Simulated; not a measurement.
# La2Nb2O8, a composed functional: a self-consistent calculation at fixed positions

Program: an electronic-structure code (development build), plane waves with its own PAW datasets. The cell is a known structure type with other elements put in, at an estimated volume. It was generated, and needn't be a real material.

## Input

Lengths are in Å, energies in eV and positions fractional. Keys for the starting density, mixing and convergence are left out.

```yaml
crystal:
  lattice:
    - [-0.41777205, 0.0, 5.10572124]
    - [5.42365812, 0.0, 0.0]
    - [2.50294304, 5.59082076, 2.55286013]
  atoms:
    - { symbol: La, position: [0.87922, 0.12922, 0.24156] }
    - { symbol: La, position: [0.12078, 0.87078, 0.75844] }
    - { symbol: Nb, position: [0.35381, 0.60381, 0.29238] }
    - { symbol: Nb, position: [0.64619, 0.39619, 0.70762] }
    - { symbol: O, position: [0.48739, 0.29209, 0.43102] }
    - { symbol: O, position: [0.08159, 0.77689, 0.43102] }
    - { symbol: O, position: [0.51261, 0.70791, 0.56898] }
    - { symbol: O, position: [0.91841, 0.22311, 0.56898] }
    - { symbol: O, position: [0.79063, 0.44823, 0.91134] }
    - { symbol: O, position: [0.29803, 0.14043, 0.91134] }
    - { symbol: O, position: [0.20937, 0.55177, 0.08866] }
    - { symbol: O, position: [0.70197, 0.85957, 0.08866] }
kpoints:
  mp_grid: { grid: [4, 4, 3], shift: [0.0, 0.5, 0.5] }
magnetization:
  spin_polarized: false
scf:
  occupations: { method: gaussian, width: 0.0296 }
  lower_state_search: "off"
hamiltonian:
  pseudopotentials: { kind: paw }
  xc: { exchange: { pbe: 0.25, rpbe: 0.75 }, correlation: lyp }
basis:
  ecutwfc: 420
```

## Result

- Free energy: -26188.7103 eV per cell, -2182.3925 eV per atom (its zero depends on the PAW datasets)
- Energy extrapolated to zero smearing: -26188.7103 eV per cell
- Valence electrons: 96
- k-points at the start of the run: 24
- Spin: not polarised

Electrons near each atom are the smooth valence density's integral over a sphere (radii in Å: La 1.40, Nb 1.40, O 0.95). The spheres may overlap, only waves up to 11 Å⁻¹ are summed, and the values aren't ionic charges.

| Atom | Electrons |
|---|---|
| La 1 | 8.35 |
| La 2 | 8.35 |
| Nb 3 | 12.34 |
| Nb 4 | 12.34 |
| O 5 | 5.81 |
| O 6 | 5.81 |
| O 7 | 5.81 |
| O 8 | 5.81 |
| O 9 | 5.82 |
| O 10 | 5.82 |
| O 11 | 5.82 |
| O 12 | 5.82 |

Long-wave Fourier components of the smooth valence density, as its integral over the cell times exp(-iG·r), in electrons:

| h k l | d, Å | Re | Im |
|---|---|---|---|
| 0 0 1 | 5.591 | -5.85 | 0.00 |
| 0 1 1 | 4.867 | 9.88 | 0.00 |
| 0 1 0 | 4.867 | -9.88 | 0.00 |
| 1 0 0 | 4.644 | -3.21 | 0.00 |
| 1 0 1 | 4.644 | -3.21 | 0.00 |
| 1 -1 1 | 3.184 | 23.5 | 0.00 |
| 1 -1 -1 | 3.184 | -23.5 | 0.00 |
| 0 1 2 | 3.068 | 5.83 | 0.00 |
| 0 1 -1 | 3.068 | -5.83 | 0.00 |
| 1 0 2 | 3.010 | 9.90 | 0.00 |
| 1 0 -1 | 3.010 | 9.90 | 0.00 |
| 1 1 2 | 3.009 | -20.7 | 0.00 |
| 1 1 0 | 3.009 | 20.7 | 0.00 |
| 0 0 2 | 2.795 | 1.03 | 0.00 |

This state isn't known to be the ground state.
